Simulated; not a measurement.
# F4Si4Hg6, a composed functional: a self-consistent calculation at fixed positions

Program: an electronic-structure code (development build), plane waves with its own PAW datasets. The cell is disordered. It was generated, and needn't be a real material.

## Input

Lengths are in Å, energies in eV and positions fractional. Keys for the starting density, mixing and convergence are left out.

```yaml
crystal:
  lattice:
    - [5.30453, 1.392814, -0.338124]
    - [0.503772, 6.92009, 0.742982]
    - [0.229766, -0.021679, 7.541215]
  atoms:
    - { symbol: F, position: [0.01113, 0.985228, 0.265437] }
    - { symbol: F, position: [0.567906, 0.337402, 0.822549] }
    - { symbol: F, position: [0.774507, 0.700837, 0.409819] }
    - { symbol: F, position: [0.044938, 0.804978, 0.488165] }
    - { symbol: Si, position: [0.573285, 0.838189, 0.12527] }
    - { symbol: Si, position: [0.773312, 0.063725, 0.66356] }
    - { symbol: Si, position: [0.466273, 0.133062, 0.352701] }
    - { symbol: Si, position: [0.793823, 0.581589, 0.881332] }
    - { symbol: Hg, position: [0.122135, 0.637266, 0.174437] }
    - { symbol: Hg, position: [0.040832, 0.358885, 0.597308] }
    - { symbol: Hg, position: [0.800192, 0.360189, 0.2282] }
    - { symbol: Hg, position: [0.103721, 0.127776, 0.962815] }
    - { symbol: Hg, position: [0.240759, 0.742118, 0.800992] }
    - { symbol: Hg, position: [0.470476, 0.51843, 0.510464] }
kpoints:
  mp_grid: { grid: [4, 3, 3], shift: [0.0, 0.0, 0.5] }
magnetization:
  spin_polarized: false
scf:
  occupations: { method: fermi_dirac, width: 0.0748 }
  lower_state_search: "off"
hamiltonian:
  pseudopotentials: { kind: paw }
  xc: { exchange: { pbe: 0.87, slater: 0.13 }, correlation: pbesol }
basis:
  ecutwfc: 420
```

## Result

- Free energy: -88423.4908 eV per cell, -6315.9636 eV per atom (its zero depends on the PAW datasets)
- Energy extrapolated to zero smearing: -88423.4388 eV per cell
- Valence electrons: 164
- k-points at the start of the run: 19
- Spin: not polarised

Electrons near each atom are the smooth valence density's integral over a sphere (radii in Å: F 0.96, Si 1.40, Hg 1.40). The spheres may overlap, only waves up to 11 Å⁻¹ are summed, and the values aren't ionic charges.

| Atom | Electrons |
|---|---|
| F 1 | 6.62 |
| F 2 | 6.62 |
| F 3 | 6.63 |
| F 4 | 6.62 |
| Si 5 | 2.79 |
| Si 6 | 2.71 |
| Si 7 | 2.75 |
| Si 8 | 2.85 |
| Hg 9 | 18.52 |
| Hg 10 | 18.55 |
| Hg 11 | 18.55 |
| Hg 12 | 18.54 |
| Hg 13 | 18.54 |
| Hg 14 | 18.54 |

Long-wave Fourier components of the smooth valence density, as its integral over the cell times exp(-iG·r), in electrons:

| h k l | d, Å | Re | Im |
|---|---|---|---|
| 0 0 1 | 7.484 | -7.88 | -5.80 |
| 0 1 0 | 6.574 | -33.5 | 1.19 |
| 0 1 1 | 5.269 | 26.6 | 1.35 |
| 1 0 0 | 5.203 | 35.6 | -17.8 |
| 1 1 0 | 4.917 | 36.0 | -12.2 |
| 0 1 -1 | 4.664 | 21.5 | -8.30 |
| 1 0 -1 | 4.420 | -10.9 | 0.09 |
| 1 1 1 | 4.158 | 8.87 | -5.13 |
| 1 0 1 | 4.138 | 33.0 | -23.9 |
| 1 1 -1 | 4.062 | -0.07 | -12.0 |
| 0 0 2 | 3.742 | -3.76 | -3.71 |
| 1 -1 0 | 3.563 | -8.35 | -2.75 |
| 0 1 2 | 3.438 | -6.33 | 12.0 |
| 1 -1 -1 | 3.370 | 0.02 | -13.2 |

This state isn't known to be the ground state.
